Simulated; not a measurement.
# Pb4Ti2Pr, PBEsol: a self-consistent calculation at fixed positions

Program: an electronic-structure code (development build), plane waves with its own PAW datasets. The cell is a known structure type with other elements put in, then strained and with its atoms displaced. It was generated, and needn't be a real material.

## Input

Lengths are in Å, energies in eV and positions fractional. Keys for the starting density, mixing and convergence are left out.

```yaml
crystal:
  lattice:
    - [-0.037057, 0.032009, 6.451833]
    - [3.827894, -3.823299, 3.18358]
    - [3.879226, 3.837574, -3.229011]
  atoms:
    - { symbol: Pb, position: [0.282926, 0.992171, 0.562969] }
    - { symbol: Pb, position: [0.274937, 0.36508, 0.963053] }
    - { symbol: Pb, position: [0.680874, 0.028899, 0.371923] }
    - { symbol: Pb, position: [0.707096, 0.587643, 0.031523] }
    - { symbol: Ti, position: [0.808594, 0.428194, 0.508747] }
    - { symbol: Ti, position: [0.273196, 0.457628, 0.451388] }
    - { symbol: Pr, position: [0.96307, 0.03135, 0.981564] }
kpoints:
  mp_grid: { grid: [4, 4, 4], shift: [0.0, 0.5, 0.5] }
magnetization:
  spin_polarized: false
scf:
  occupations: { method: fermi_dirac }
  lower_state_search: "off"
hamiltonian:
  pseudopotentials: { kind: paw }
  xc: pbesol
basis:
  ecutwfc: 420
```

## Result

- Free energy: -58807.4620 eV per cell, -8401.0660 eV per atom (its zero depends on the PAW datasets)
- Energy extrapolated to zero smearing: -58807.1193 eV per cell
- Valence electrons: 93
- k-points at the start of the run: 32
- Spin: not polarised

Electrons near each atom are the smooth valence density's integral over a sphere (radii in Å: Pb 1.40, Ti 1.40, Pr 1.40). The spheres may overlap, only waves up to 11 Å⁻¹ are summed, and the values aren't ionic charges.

| Atom | Electrons |
|---|---|
| Pb 1 | 12.13 |
| Pb 2 | 12.16 |
| Pb 3 | 12.19 |
| Pb 4 | 12.11 |
| Ti 5 | 10.67 |
| Ti 6 | 10.59 |
| Pr 7 | 10.39 |

Long-wave Fourier components of the smooth valence density, as its integral over the cell times exp(-iG·r), in electrons:

| h k l | d, Å | Re | Im |
|---|---|---|---|
| 0 0 1 | 5.455 | -6.21 | -4.78 |
| 0 1 0 | 5.434 | -3.98 | -13.0 |
| 1 0 -1 | 4.976 | -4.59 | 0.78 |
| 1 0 0 | 4.968 | -0.34 | 0.55 |
| 1 1 -1 | 4.919 | -7.93 | -0.45 |
| 1 1 0 | 4.919 | -5.51 | -2.03 |
| 0 1 1 | 3.853 | -5.06 | 3.25 |
| 0 1 -1 | 3.846 | -6.78 | 3.17 |
| 2 1 -1 | 3.226 | 23.2 | 8.38 |
| 1 -1 -1 | 3.054 | 16.9 | 0.17 |
| 1 -1 0 | 3.051 | 8.33 | 1.96 |
| 1 0 -2 | 3.050 | 4.55 | -1.75 |
| 1 0 1 | 3.045 | 12.6 | 6.29 |
| 1 1 -2 | 3.035 | 21.4 | -6.47 |

This state isn't known to be the ground state.
